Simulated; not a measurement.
# Sr8Ru4O15, a composed functional: a self-consistent calculation at fixed positions

Program: an electronic-structure code (development build), plane waves with its own PAW datasets. The cell is a crystal's, with a point defect. It was generated, and needn't be a real material.

## Input

Lengths are in Å, energies in eV and positions fractional. Keys for the starting density, mixing and convergence are left out.

```yaml
crystal:
  lattice:
    - [4.013253, 7.613117, -0.161464]
    - [7.707001, 0.159752, -0.013115]
    - [-1.95591, -1.795936, -6.376542]
  atoms:
    - { symbol: Sr, position: [0.303816, 0.168138, 0.29489] }
    - { symbol: Sr, position: [0.326036, 0.674787, 0.277868] }
    - { symbol: Sr, position: [0.839496, 0.421494, 0.317081] }
    - { symbol: Sr, position: [0.832387, 0.906228, 0.29027] }
    - { symbol: Sr, position: [0.170237, 0.106452, 0.70788] }
    - { symbol: Sr, position: [0.198128, 0.574311, 0.704523] }
    - { symbol: Sr, position: [0.675662, 0.35148, 0.730235] }
    - { symbol: Sr, position: [0.681884, 0.832931, 0.703665] }
    - { symbol: Ru, position: [0.99411, 0.989873, 0.978049] }
    - { symbol: Ru, position: [0.99185, 0.502508, 0.001656] }
    - { symbol: Ru, position: [0.509626, 0.248227, 0.001679] }
    - { symbol: Ru, position: [0.483921, 0.752373, 0.002144] }
    - { symbol: O, position: [0.245613, 0.877046, 0.996949] }
    - { symbol: O, position: [0.752611, 0.125643, 0.006385] }
    - { symbol: O, position: [0.762349, 0.608347, 0.988035] }
    - { symbol: O, position: [0.005188, 0.26001, 0.000102] }
    - { symbol: O, position: [0.016649, 0.763493, 0.02019] }
    - { symbol: O, position: [0.505019, 0.989815, 0.003888] }
    - { symbol: O, position: [0.479608, 0.524978, 0.99451] }
    - { symbol: O, position: [0.912327, 0.453674, 0.663435] }
    - { symbol: O, position: [0.912935, 0.964104, 0.667268] }
    - { symbol: O, position: [0.401058, 0.205648, 0.66278] }
    - { symbol: O, position: [0.411193, 0.73106, 0.682973] }
    - { symbol: O, position: [0.578371, 0.286236, 0.343342] }
    - { symbol: O, position: [0.573718, 0.787773, 0.30542] }
    - { symbol: O, position: [0.089478, 0.032131, 0.331878] }
    - { symbol: O, position: [0.075721, 0.534199, 0.30622] }
kpoints:
  mp_grid: { grid: [3, 3, 3], shift: [0.0, 0.0, 0.5] }
magnetization:
  spin_polarized: false
scf:
  occupations: { method: fermi_dirac }
  lower_state_search: "off"
hamiltonian:
  pseudopotentials: { kind: paw }
  xc: { exchange: pbe, correlation: vwn5 }
basis:
  ecutwfc: 420
```

## Result

- Free energy: -61058.3274 eV per cell, -2261.4195 eV per atom (its zero depends on the PAW datasets)
- Energy extrapolated to zero smearing: -61058.0726 eV per cell
- Valence electrons: 234
- k-points at the start of the run: 14
- Spin: not polarised

Electrons near each atom are the smooth valence density's integral over a sphere (radii in Å: Sr 1.40, Ru 1.40, O 0.95). The spheres may overlap, only waves up to 11 Å⁻¹ are summed, and the values aren't ionic charges.

| Atom | Electrons |
|---|---|
| Sr 1 | 8.16 |
| Sr 2 | 8.18 |
| Sr 3 | 8.18 |
| Sr 4 | 8.13 |
| Sr 5 | 8.17 |
| Sr 6 | 8.13 |
| Sr 7 | 8.15 |
| Sr 8 | 8.09 |
| Ru 9 | 16.31 |
| Ru 10 | 16.34 |
| Ru 11 | 15.55 |
| Ru 12 | 16.57 |
| O 13 | 5.95 |
| O 14 | 5.89 |
| O 15 | 5.94 |
| O 16 | 5.85 |
| O 17 | 5.89 |
| O 18 | 5.78 |
| O 19 | 5.93 |
| O 20 | 5.71 |
| O 21 | 5.70 |
| O 22 | 5.67 |
| O 23 | 5.69 |
| O 24 | 5.61 |
| O 25 | 5.73 |
| O 26 | 5.67 |
| O 27 | 5.73 |

Long-wave Fourier components of the smooth valence density, as its integral over the cell times exp(-iG·r), in electrons:

| h k l | d, Å | Re | Im |
|---|---|---|---|
| 1 0 0 | 7.300 | 2.21 | 3.03 |
| 0 1 0 | 6.671 | 3.52 | 5.55 |
| 1 1 0 | 6.506 | 4.51 | -7.29 |
| 0 0 1 | 6.415 | 57.7 | 0.93 |
| 1 1 -1 | 5.715 | 6.68 | -5.17 |
| 1 0 -1 | 5.540 | 0.32 | 5.37 |
| 0 1 -1 | 5.003 | 0.65 | 7.34 |
| 1 0 1 | 4.321 | -2.22 | 3.83 |
| 0 1 1 | 4.319 | 5.57 | 7.76 |
| 2 1 -1 | 4.123 | -7.38 | -7.64 |
| 1 -1 0 | 4.122 | -4.95 | -2.50 |
| 2 1 0 | 4.006 | -8.45 | -4.05 |
| 1 1 1 | 3.915 | 8.33 | 0.40 |
| 1 2 0 | 3.691 | 34.8 | 8.50 |

This state isn't known to be the ground state.
